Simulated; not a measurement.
# KYbS2Se, PBE: a self-consistent calculation at fixed positions

Program: an electronic-structure code (development build), plane waves with its own PAW datasets. The cell is a crystal's, with a point defect. It was generated, and needn't be a real material.

## Input

Lengths are in Å, energies in eV and positions fractional. Keys for the starting density, mixing and convergence are left out.

```yaml
crystal:
  lattice:
    - [4.352378, -0.150704, -0.09043]
    - [-2.306702, 3.943953, -0.031184]
    - [-0.078944, -2.740957, 7.979278]
  atoms:
    - { symbol: K, position: [0.009112, 0.038385, 0.004989] }
    - { symbol: Yb, position: [0.507227, 0.012989, 0.503236] }
    - { symbol: S, position: [0.213646, 0.455927, 0.696278] }
    - { symbol: S, position: [0.760787, 0.551389, 0.318858] }
    - { symbol: Se, position: [0.225077, 0.258907, 0.316556] }
kpoints:
  mp_grid: { grid: [5, 5, 3], shift: [0.0, 0.5, 0.0] }
magnetization:
  spin_polarized: false
scf:
  occupations: { method: fermi_dirac }
  lower_state_search: "off"
hamiltonian:
  pseudopotentials: { kind: paw }
  xc: pbe
basis:
  ecutwfc: 420
```

## Result

- Free energy: -22608.6157 eV per cell, -4521.7231 eV per atom (its zero depends on the PAW datasets)
- Energy extrapolated to zero smearing: -22608.5263 eV per cell
- Valence electrons: 61
- k-points at the start of the run: 38
- Spin: not polarised

Electrons near each atom are the smooth valence density's integral over a sphere (radii in Å: K 1.40, Yb 1.40, S 1.32, Se 1.40). The spheres may overlap, only waves up to 11 Å⁻¹ are summed, and the values aren't ionic charges.

| Atom | Electrons |
|---|---|
| K 1 | 7.96 |
| Yb 2 | 22.01 |
| S 3 | 5.24 |
| S 4 | 5.72 |
| Se 5 | 15.64 |

Long-wave Fourier components of the smooth valence density, as its integral over the cell times exp(-iG·r), in electrons:

| h k l | d, Å | Re | Im |
|---|---|---|---|
| 0 0 1 | 7.918 | -24.5 | -13.1 |
| 0 0 2 | 3.959 | 10.9 | 8.65 |
| 1 -1 0 | 3.861 | 0.80 | 3.29 |
| 0 1 -1 | 3.835 | -0.23 | 4.40 |
| 1 -1 1 | 3.687 | 14.6 | -11.2 |
| 0 1 0 | 3.626 | 16.4 | -14.9 |
| 1 0 0 | 3.602 | -9.10 | -11.5 |
| 1 0 -1 | 3.570 | 27.3 | 5.19 |
| 0 1 -2 | 3.300 | 20.1 | 6.90 |
| 1 -1 -1 | 3.288 | 21.1 | 12.2 |
| 1 0 1 | 3.049 | 15.7 | 1.48 |
| 1 0 -2 | 2.991 | -17.6 | 6.67 |
| 1 -1 2 | 2.989 | -17.2 | 6.99 |
| 0 1 1 | 2.935 | -17.8 | 4.95 |

This state isn't known to be the ground state.
